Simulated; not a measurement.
# Co2As, r2SCANh: a self-consistent calculation at fixed positions

Program: an electronic-structure code (development build), plane waves with its own PAW datasets. The cell is a known structure type with other elements put in, at an estimated volume. It was generated, and needn't be a real material.

## Input

Lengths are in Å, energies in eV and positions fractional. Keys for the starting density, mixing and convergence are left out.

```yaml
crystal:
  lattice:
    - [0.0, 2.726984, 2.726984]
    - [2.726984, 0.0, 2.726984]
    - [2.726984, 2.726984, 0.0]
  atoms:
    - { symbol: Co, position: [0.25, 0.25, 0.25] }
    - { symbol: Co, position: [0.75, 0.75, 0.75] }
    - { symbol: As, position: [0.0, 0.0, 0.0] }
kpoints:
  mp_grid: { grid: [3, 3, 3], shift: [0, 0, 0] }
magnetization:
  spin_polarized: false
scf:
  occupations: { method: fermi_dirac }
hamiltonian:
  pseudopotentials: { kind: paw }
  xc: r2scanh
basis:
  ecutwfc: 500
```

## Result

The hybrid ran on the mesh above. Its free energy and density were then corrected to a 6×6×6 mesh, by adding the change that an r2SCAN run showed between the two meshes.

- Free energy: -15124.2445 eV per cell, -5041.4148 eV per atom (its zero depends on the PAW datasets)
- Valence electrons: 49
- k-points at the start of the run: 4
- Spin: not polarised

Electrons near each atom are the smooth valence density's integral over a sphere (radii in Å: Co 1.39, As 1.40). The spheres may overlap, only waves up to 11 Å⁻¹ are summed, and the values aren't ionic charges.

| Atom | Electrons |
|---|---|
| Co 1 | 16.98 |
| Co 2 | 16.98 |
| As 3 | 14.67 |

Long-wave Fourier components of the smooth valence density, as the integral over the cell of the density times exp(-iG·r), in electrons:

| h k l | d, Å | Re | Im |
|---|---|---|---|
| 0 0 1 | 3.149 | 10.3 | 0.00 |
| 0 1 0 | 3.149 | 10.3 | 0.00 |
| 1 0 0 | 3.149 | 10.3 | 0.00 |
| 1 1 1 | 3.149 | 10.3 | 0.00 |
| 0 1 1 | 2.727 | -14.6 | 0.00 |
| 1 0 1 | 2.727 | -14.6 | 0.00 |
| 1 1 0 | 2.727 | -14.6 | 0.00 |
| 0 1 -1 | 1.928 | 25.5 | 0.00 |
| 1 0 -1 | 1.928 | 25.5 | 0.00 |
| 1 1 2 | 1.928 | 25.5 | 0.00 |
| 1 2 1 | 1.928 | 25.5 | 0.00 |
| 1 -1 0 | 1.928 | 25.5 | 0.00 |
| 2 1 1 | 1.928 | 25.5 | 0.00 |
| 1 1 -1 | 1.644 | 5.66 | 0.00 |

This state isn't known to be the ground state. Spin polarisation was switched off, and a magnetic state may lie much lower.
